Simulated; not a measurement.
# YNb6Sn6, r2SCAN: a self-consistent calculation at fixed positions

Program: an electronic-structure code (development build), plane waves with its own PAW datasets. The cell matches entry 4328405 of the Crystallography Open Database, at 1.047 times its volume per atom.

## Input

Lengths are in Å, energies in eV and positions fractional. Keys for the starting density, mixing and convergence are left out.

```yaml
crystal:
  lattice:
    - [2.919003, 5.055859, 0.0]
    - [-2.919003, 5.055859, 0.0]
    - [0.0, 0.0, 9.646042]
  atoms:
    - { symbol: "Y", position: [0.0, 0.0, 0.5] }
    - { symbol: Nb, position: [0.5, 0.5, 0.25074] }
    - { symbol: Nb, position: [0.5, 0.0, 0.25074] }
    - { symbol: Nb, position: [0.0, 0.5, 0.25074] }
    - { symbol: Nb, position: [0.0, 0.5, 0.74926] }
    - { symbol: Nb, position: [0.5, 0.0, 0.74926] }
    - { symbol: Nb, position: [0.5, 0.5, 0.74926] }
    - { symbol: Sn, position: [0.0, 0.0, 0.17046] }
    - { symbol: Sn, position: [0.0, 0.0, 0.82954] }
    - { symbol: Sn, position: [0.6667, 0.6666, 0.0] }
    - { symbol: Sn, position: [0.3334, 0.3333, 0.0] }
    - { symbol: Sn, position: [0.6667, 0.6666, 0.5] }
    - { symbol: Sn, position: [0.3334, 0.3333, 0.5] }
kpoints:
  mp_grid: { grid: [4, 4, 2], shift: [0.0, 0.0, 0.0] }
magnetization:
  spin_polarized: false
scf:
  occupations: { method: fermi_dirac, width: 0.0742 }
  lower_state_search: "off"
hamiltonian:
  pseudopotentials: { kind: paw }
  xc: r2scan
basis:
  ecutwfc: 500
```

## Result

- Free energy: -67477.9220 eV per cell, -5190.6094 eV per atom (its zero depends on the PAW datasets)
- Energy extrapolated to zero smearing: -67477.8820 eV per cell
- Valence electrons: 173
- k-points at the start of the run: 14
- Spin: not polarised

Electrons near each atom are the smooth valence density's integral over a sphere (radii in Å: Y 1.40, Nb 1.40, Sn 1.40). The spheres may overlap, only waves up to 11 Å⁻¹ are summed, and the values aren't ionic charges.

| Atom | Electrons |
|---|---|
| Y 1 | 8.77 |
| Nb 2 | 11.31 |
| Nb 3 | 11.31 |
| Nb 4 | 11.31 |
| Nb 5 | 11.31 |
| Nb 6 | 11.31 |
| Nb 7 | 11.31 |
| Sn 8 | 12.33 |
| Sn 9 | 12.33 |
| Sn 10 | 12.37 |
| Sn 11 | 12.37 |
| Sn 12 | 12.46 |
| Sn 13 | 12.46 |

Long-wave Fourier components of the smooth valence density, as its integral over the cell times exp(-iG·r), in electrons:

| h k l | d, Å | Re | Im |
|---|---|---|---|
| 0 0 1 | 9.646 | 2.22 | 0.00 |
| 0 1 0 | 5.056 | -12.1 | -0.01 |
| 1 0 0 | 5.056 | -12.1 | 0.01 |
| 1 1 0 | 5.056 | -12.1 | 0.00 |
| 0 0 2 | 4.823 | -19.4 | 0.00 |
| 0 1 1 | 4.478 | 2.86 | 0.00 |
| 0 1 -1 | 4.478 | 2.86 | 0.00 |
| 1 0 1 | 4.478 | 2.86 | 0.00 |
| 1 0 -1 | 4.478 | 2.86 | 0.00 |
| 1 1 1 | 4.478 | 2.86 | 0.00 |
| 1 1 -1 | 4.478 | 2.86 | 0.00 |
| 0 1 2 | 3.490 | -6.49 | -0.01 |
| 0 1 -2 | 3.490 | -6.49 | -0.01 |
| 1 0 2 | 3.490 | -6.49 | 0.01 |

This state isn't known to be the ground state.
